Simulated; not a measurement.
# Rb2PtCl6, a composed functional: a self-consistent calculation at fixed positions

Program: an electronic-structure code (development build), plane waves with its own PAW datasets. The cell is a slab in vacuum. It was generated, and needn't be a real material.

## Input

Lengths are in Å, energies in eV and positions fractional. Keys for the starting density, mixing and convergence are left out.

```yaml
crystal:
  lattice:
    - [7.181995, 0.0, 0.0]
    - [-3.717652, 6.086619, 0.0]
    - [0.0, 0.0, 16.19045]
  atoms:
    - { symbol: Rb, position: [0.468533, 0.510604, 0.253497] }
    - { symbol: Rb, position: [0.836143, 0.200605, 0.091676] }
    - { symbol: Pt, position: [0.160591, 0.823309, 0.175467] }
    - { symbol: Cl, position: [0.01045, 0.011385, 0.259192] }
    - { symbol: Cl, position: [0.453591, 0.963923, 0.259847] }
    - { symbol: Cl, position: [0.312076, 0.650041, 0.092585] }
    - { symbol: Cl, position: [0.820085, 0.658002, 0.092221] }
    - { symbol: Cl, position: [0.324367, 0.157263, 0.104921] }
    - { symbol: Cl, position: [0.95168, 0.475117, 0.27706] }
kpoints:
  mp_grid: { grid: [3, 3, 1], shift: [0.0, 0.0, 0.0] }
magnetization:
  spin_polarized: false
scf:
  occupations: { method: fermi_dirac, width: 0.0747 }
  lower_state_search: "off"
hamiltonian:
  pseudopotentials: { kind: paw }
  xc: { exchange: r2scan, correlation: pbesol }
basis:
  ecutwfc: 500
```

## Result

- Free energy: -25650.9467 eV per cell, -2850.1052 eV per atom (its zero depends on the PAW datasets)
- Energy extrapolated to zero smearing: -25650.9467 eV per cell
- Valence electrons: 78
- k-points at the start of the run: 5
- Spin: not polarised

Electrons near each atom are the smooth valence density's integral over a sphere (radii in Å: Rb 1.40, Pt 1.40, Cl 1.28). The spheres may overlap, only waves up to 11 Å⁻¹ are summed, and the values aren't ionic charges.

| Atom | Electrons |
|---|---|
| Rb 1 | 7.47 |
| Rb 2 | 7.45 |
| Pt 3 | 16.79 |
| Cl 4 | 6.16 |
| Cl 5 | 6.29 |
| Cl 6 | 6.21 |
| Cl 7 | 6.20 |
| Cl 8 | 6.24 |
| Cl 9 | 6.13 |

Long-wave Fourier components of the smooth valence density, as its integral over the cell times exp(-iG·r), in electrons:

| h k l | d, Å | Re | Im |
|---|---|---|---|
| 0 0 1 | 16.190 | 29.9 | -61.3 |
| 0 0 2 | 8.095 | -26.6 | -34.4 |
| 1 -1 0 | 6.242 | -8.94 | -12.7 |
| 1 0 0 | 6.129 | 8.65 | -14.3 |
| 0 1 0 | 6.087 | 4.33 | 12.6 |
| 1 -1 1 | 5.824 | -15.5 | 1.42 |
| 1 -1 -1 | 5.824 | 7.12 | -12.4 |
| 1 0 1 | 5.732 | -9.25 | -12.0 |
| 1 0 -1 | 5.732 | 17.2 | 1.57 |
| 0 1 1 | 5.697 | 13.5 | 0.60 |
| 0 1 -1 | 5.697 | -9.12 | 9.41 |
| 0 0 3 | 5.397 | -14.8 | 2.29 |
| 1 -1 2 | 4.943 | -7.47 | 13.1 |
| 1 -1 -2 | 4.943 | 12.1 | 1.68 |

This state isn't known to be the ground state.
